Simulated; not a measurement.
# N2Zn2Li2, PBE: a self-consistent calculation at fixed positions

Program: an electronic-structure code (development build), plane waves with its own PAW datasets. The cell is strained, with displaced atoms. It was generated, and needn't be a real material.

## Input

Lengths are in Å, energies in eV and positions fractional. Keys for the starting density, mixing and convergence are left out.

```yaml
crystal:
  lattice:
    - [-2.497536, 8.0e-06, 2.497526]
    - [2.497523, 1.5e-05, 2.497514]
    - [7.0e-06, 4.995046, 2.3e-05]
  atoms:
    - { symbol: "N", position: [0.989503, 0.985698, 0.00182] }
    - { symbol: "N", position: [0.523945, 0.503144, 0.496659] }
    - { symbol: Zn, position: [0.007527, 0.509796, 0.743458] }
    - { symbol: Zn, position: [0.492726, 0.006798, 0.247871] }
    - { symbol: Li, position: [0.000753, 0.508147, 0.259968] }
    - { symbol: Li, position: [0.513814, 0.97022, 0.770488] }
kpoints:
  mp_grid: { grid: [5, 5, 4], shift: [0.0, 0.0, 0.5] }
magnetization:
  spin_polarized: false
scf:
  occupations: { method: cold, width: 0.2693 }
  lower_state_search: "off"
hamiltonian:
  pseudopotentials: { kind: paw }
  xc: pbe
basis:
  ecutwfc: 420
```

## Result

- Free energy: -7816.8430 eV per cell, -1302.8072 eV per atom (its zero depends on the PAW datasets)
- Energy extrapolated to zero smearing: -7816.8430 eV per cell
- Valence electrons: 40
- k-points at the start of the run: 50
- Spin: not polarised

Electrons near each atom are the smooth valence density's integral over a sphere (radii in Å: N 1.02, Zn 1.40, Li 1.40). The spheres may overlap, only waves up to 11 Å⁻¹ are summed, and the values aren't ionic charges.

| Atom | Electrons |
|---|---|
| N 1 | 4.78 |
| N 2 | 4.78 |
| Zn 3 | 11.57 |
| Zn 4 | 11.58 |
| Li 5 | 3.52 |
| Li 6 | 3.51 |

Long-wave Fourier components of the smooth valence density, as the integral over the cell of the density times exp(-iG·r), in electrons:

| h k l | d, Å | Re | Im |
|---|---|---|---|
| 0 0 1 | 4.995 | -0.12 | -0.17 |
| 1 0 0 | 3.532 | 0.05 | 0.17 |
| 0 1 0 | 3.532 | -0.04 | 1.10 |
| 1 0 1 | 2.884 | 5.74 | 12.6 |
| 0 1 1 | 2.884 | 6.43 | -12.5 |
| 1 0 -1 | 2.884 | 6.03 | -13.1 |
| 0 1 -1 | 2.884 | 8.62 | 13.0 |
| 1 -1 0 | 2.498 | -12.7 | -0.84 |
| 0 0 2 | 2.498 | -12.7 | -0.12 |
| 1 1 0 | 2.498 | -12.8 | 0.68 |
| 1 -1 -1 | 2.234 | 1.16 | 0.34 |
| 1 1 1 | 2.234 | -0.45 | 0.73 |
| 1 -1 1 | 2.234 | -0.93 | 0.29 |
| 1 1 -1 | 2.234 | 0.63 | 0.76 |

This state isn't known to be the ground state.
